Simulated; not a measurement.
# SnLuPd, a composed functional: a self-consistent calculation at fixed positions

Program: an electronic-structure code (development build), plane waves with its own PAW datasets. The cell is a known structure type with other elements put in, at an estimated volume. It was generated, and needn't be a real material.

## Input

Lengths are in Å, energies in eV and positions fractional. Keys for the starting density, mixing and convergence are left out.

```yaml
crystal:
  lattice:
    - [0.0, 3.24062, 3.24062]
    - [3.24062, 0.0, 3.24062]
    - [3.24062, 3.24062, 0.0]
  atoms:
    - { symbol: Sn, position: [0.0, 0.0, 0.0] }
    - { symbol: Lu, position: [0.5, 0.5, 0.5] }
    - { symbol: Pd, position: [0.25, 0.25, 0.25], spin: 1.0 }
kpoints:
  mp_grid: { grid: [3, 3, 3], shift: [0, 0, 0] }
magnetization:
  spin_polarized: true
scf:
  occupations: { method: fermi_dirac }
hamiltonian:
  pseudopotentials: { kind: paw }
  xc:
    exchange: pbe
    correlation: pbe
    exx: { coeff: 0.118, omega: 0.316 }
basis:
  ecutwfc: 420
```

## Result

The hybrid ran on the mesh above. Its free energy and density were then corrected to a 5×5×5 mesh, by adding the change that a PBE run showed between the two meshes.

- Free energy: -27735.0841 eV per cell, -9245.0280 eV per atom (its zero depends on the PAW datasets)
- Valence electrons: 57
- k-points at the start of the run: 4
- Spin: collinear, with every site's spin moment under 0.01 μB

Electrons near each atom are the smooth valence density's integral over a sphere (radii in Å: Sn 1.40, Lu 1.40, Pd 1.40). The spheres may overlap, only waves up to 11 Å⁻¹ are summed, and the values aren't ionic charges.

| Atom | Electrons |
|---|---|
| Sn 1 | 12.38 |
| Lu 2 | 22.87 |
| Pd 3 | 17.54 |

Long-wave Fourier components of the smooth valence density, as the integral over the cell of the density times exp(-iG·r), in electrons:

| h k l | d, Å | Re | Im |
|---|---|---|---|
| 0 0 1 | 3.742 | -9.52 | -13.5 |
| 0 1 0 | 3.742 | -9.52 | -13.5 |
| 1 0 0 | 3.742 | -9.52 | -13.5 |
| 1 1 1 | 3.742 | -9.52 | 13.5 |
| 0 1 1 | 3.241 | 14.2 | 0.00 |
| 1 0 1 | 3.241 | 14.2 | 0.00 |
| 1 1 0 | 3.241 | 14.2 | 0.00 |
| 0 1 -1 | 2.292 | 29.3 | 0.00 |
| 1 0 -1 | 2.292 | 29.3 | 0.00 |
| 1 1 2 | 2.292 | 29.3 | 0.00 |
| 1 2 1 | 2.292 | 29.3 | 0.00 |
| 1 -1 0 | 2.292 | 29.3 | 0.00 |
| 2 1 1 | 2.292 | 29.3 | 0.00 |
| 0 1 2 | 1.954 | -7.25 | 7.03 |

This state isn't known to be the ground state.
